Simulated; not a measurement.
# KCd4P3, PBE: a self-consistent calculation at fixed positions

Program: an electronic-structure code (development build), plane waves with its own PAW datasets. The cell is strained, with displaced atoms. It was generated, and needn't be a real material.

## Input

Lengths are in Å, energies in eV and positions fractional. Keys for the starting density, mixing and convergence are left out.

```yaml
crystal:
  lattice:
    - [4.461784, -0.012542, 0.000109]
    - [-2.241754, 3.82132, 0.017023]
    - [-2.234218, 1.331374, 12.024736]
  atoms:
    - { symbol: K, position: [0.477154, 0.443905, 0.527404] }
    - { symbol: Cd, position: [0.14801, 0.934288, 0.271583] }
    - { symbol: Cd, position: [0.936373, 0.105507, 0.726749] }
    - { symbol: Cd, position: [0.316135, 0.726888, 0.899386] }
    - { symbol: Cd, position: [0.687619, 0.284514, 0.097584] }
    - { symbol: P, position: [0.202934, 0.730862, 0.687918] }
    - { symbol: P, position: [0.810603, 0.259605, 0.300934] }
    - { symbol: P, position: [0.962276, 0.957482, 0.998476] }
kpoints:
  mp_grid: { grid: [5, 5, 2], shift: [0.5, 0.0, 0.0] }
magnetization:
  spin_polarized: false
scf:
  occupations: { method: fermi_dirac }
  lower_state_search: "off"
hamiltonian:
  pseudopotentials: { kind: paw }
  xc: pbe
basis:
  ecutwfc: 420
```

## Result

- Free energy: -36823.9199 eV per cell, -4602.9900 eV per atom (its zero depends on the PAW datasets)
- Energy extrapolated to zero smearing: -36823.9187 eV per cell
- Valence electrons: 104
- k-points at the start of the run: 26
- Spin: not polarised

Electrons near each atom are the smooth valence density's integral over a sphere (radii in Å: K 1.40, Cd 1.40, P 1.39). The spheres may overlap, only waves up to 11 Å⁻¹ are summed, and the values aren't ionic charges.

| Atom | Electrons |
|---|---|
| K 1 | 7.85 |
| Cd 2 | 18.77 |
| Cd 3 | 18.80 |
| Cd 4 | 18.70 |
| Cd 5 | 18.73 |
| P 6 | 4.56 |
| P 7 | 4.52 |
| P 8 | 4.34 |

Long-wave Fourier components of the smooth valence density, as its integral over the cell times exp(-iG·r), in electrons:

| h k l | d, Å | Re | Im |
|---|---|---|---|
| 0 0 1 | 12.019 | 19.1 | 1.65 |
| 0 0 2 | 6.009 | -18.0 | -3.00 |
| 0 0 3 | 4.006 | 6.37 | 3.69 |
| 1 -1 -1 | 3.841 | 13.0 | -3.99 |
| 1 0 0 | 3.822 | 9.78 | -6.48 |
| 0 1 0 | 3.790 | 17.1 | -4.42 |
| 1 -1 0 | 3.772 | -11.3 | -3.10 |
| 1 0 -1 | 3.754 | -8.45 | -0.63 |
| 0 1 1 | 3.739 | -6.66 | 0.65 |
| 1 -1 -2 | 3.555 | 2.48 | 2.73 |
| 1 0 1 | 3.540 | -2.26 | 5.91 |
| 0 1 -1 | 3.502 | 6.21 | 5.27 |
| 1 -1 1 | 3.398 | -57.2 | 4.74 |
| 0 1 2 | 3.385 | -56.5 | 4.61 |

This state isn't known to be the ground state.
